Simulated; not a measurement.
# Na, PBE: a self-consistent calculation at fixed positions

Program: an electronic-structure code (development build), plane waves with its own PAW datasets. The system is an isolated atom, molecule or cluster in a periodic box.

## Input

Lengths are in Å, energies in eV and positions fractional. Keys for the starting density, mixing and convergence are left out.

```yaml
crystal:
  lattice:
    - [7.217823, 0.0, 0.0]
    - [0.0, 7.705662, 0.0]
    - [0.0, 0.0, 6.503096]
  atoms:
    - { symbol: Na, position: [0.96426, 0.29955, 0.200496] }
kpoints:
  mp_grid: { grid: [1, 1, 1], shift: [0.0, 0.0, 0.0] }
magnetization:
  spin_polarized: false
scf:
  occupations: { method: fermi_dirac }
  lower_state_search: "off"
hamiltonian:
  pseudopotentials: { kind: paw }
  xc: pbe
basis:
  ecutwfc: 420
```

## Result

- Free energy: -1485.6414 eV per cell, -1485.6414 eV per atom (its zero depends on the PAW datasets)
- Energy extrapolated to zero smearing: -1485.5721 eV per cell
- Valence electrons: 9
- k-points at the start of the run: 1
- Spin: not polarised

Electrons near each atom are the smooth valence density's integral over a sphere (radii in Å: Na 1.40). The spheres may overlap, only waves up to 11 Å⁻¹ are summed, and the values aren't ionic charges.

| Atom | Electrons |
|---|---|
| Na 1 | 8.12 |

Long-wave Fourier components of the smooth valence density, as its integral over the cell times exp(-iG·r), in electrons:

| h k l | d, Å | Re | Im |
|---|---|---|---|
| 0 1 0 | 7.706 | -2.53 | -7.86 |
| 1 0 0 | 7.218 | 7.95 | 1.82 |
| 0 0 1 | 6.503 | 2.44 | -7.60 |
| 1 1 0 | 5.268 | -0.67 | -7.71 |
| 1 -1 0 | 5.268 | -3.95 | 6.66 |
| 0 1 1 | 4.970 | -7.63 | 0.00 |
| 0 1 -1 | 4.970 | 6.20 | -4.45 |
| 1 0 1 | 4.831 | 3.87 | -6.52 |
| 1 0 -1 | 4.831 | 0.66 | 7.55 |
| 1 1 1 | 4.093 | -7.13 | -1.63 |
| 1 1 -1 | 4.093 | 6.74 | -2.83 |
| 1 -1 1 | 4.093 | 4.84 | 5.48 |
| 1 -1 -1 | 4.093 | -7.13 | -1.63 |
| 0 2 0 | 3.853 | -5.87 | 4.22 |

This state isn't known to be the ground state.
